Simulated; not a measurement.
# S4GeHgCu2, r2SCAN +U: a self-consistent calculation at fixed positions

Program: an electronic-structure code (development build), plane waves with its own PAW datasets. The cell is strained, with displaced atoms. It was generated, and needn't be a real material.

## Input

Lengths are in Å, energies in eV and positions fractional. Keys for the starting density, mixing and convergence are left out.

```yaml
crystal:
  lattice:
    - [-0.025901, 5.665317, -0.025634]
    - [5.682517, -0.025901, 0.020782]
    - [2.808345, 2.844332, -5.412088]
  atoms:
    - { symbol: S, position: [0.433113, 0.428885, 0.712944] }
    - { symbol: S, position: [0.623653, 0.128984, 0.276871] }
    - { symbol: S, position: [0.833948, 0.857554, 0.72064] }
    - { symbol: S, position: [0.187516, 0.576334, 0.247298] }
    - { symbol: Ge, position: [0.529207, 0.482247, 0.972787] }
    - { symbol: Hg, position: [0.060062, 0.023498, 0.973959] }
    - { symbol: Cu, position: [0.748824, 0.292948, 0.506057] }
    - { symbol: Cu, position: [0.221629, 0.777907, 0.482766] }
kpoints:
  mp_grid: { grid: [4, 4, 4], shift: [0.5, 0.5, 0.5] }
magnetization:
  spin_polarized: true
scf:
  occupations: { method: fermi_dirac }
hamiltonian:
  pseudopotentials: { kind: paw }
  xc: r2scan
  hubbard:
    projectors: all-electron-ortho-atomic
    sites: [{ species: Cu, l: d, u_eff: 3.13 }]
basis:
  ecutwfc: 500
```

## Result

- Free energy: -35017.9406 eV per cell, -4377.2426 eV per atom (its zero depends on the PAW datasets)
- Energy extrapolated to zero smearing: -35017.9401 eV per cell
- Valence electrons: 96
- k-points at the start of the run: 32
- Spin: collinear, with every site's spin moment under 0.01 μB

Electrons near each atom are the smooth valence density's integral over a sphere (radii in Å: S 1.32, Ge 1.40, Hg 1.40, Cu 1.40). The spheres may overlap, only waves up to 11 Å⁻¹ are summed, and the values aren't ionic charges.

| Atom | Electrons |
|---|---|
| S 1 | 5.55 |
| S 2 | 5.24 |
| S 3 | 5.39 |
| S 4 | 5.35 |
| Ge 5 | 13.20 |
| Hg 6 | 18.46 |
| Cu 7 | 18.68 |
| Cu 8 | 18.48 |

Long-wave Fourier components of the smooth valence density, as the integral over the cell of the density times exp(-iG·r), in electrons:

| h k l | d, Å | Re | Im |
|---|---|---|---|
| 0 0 1 | 5.409 | -8.50 | 3.41 |
| 0 1 0 | 5.046 | 0.99 | -2.96 |
| 1 0 1 | 5.037 | -2.95 | -5.24 |
| 0 1 1 | 5.016 | 6.39 | -3.60 |
| 1 0 0 | 5.000 | 3.40 | -2.61 |
| 1 -1 0 | 4.030 | -4.85 | -13.9 |
| 1 1 1 | 3.994 | -5.77 | -2.49 |
| 1 -1 1 | 3.250 | 52.0 | 19.2 |
| 1 1 2 | 3.215 | 51.4 | -12.3 |
| 1 -1 -1 | 3.214 | 47.6 | -11.9 |
| 1 1 0 | 3.211 | 51.9 | -0.43 |
| 0 1 -1 | 3.055 | 3.26 | -2.77 |
| 1 0 2 | 3.055 | 11.3 | -1.63 |
| 0 1 2 | 3.035 | 0.37 | -0.26 |

This state isn't known to be the ground state.
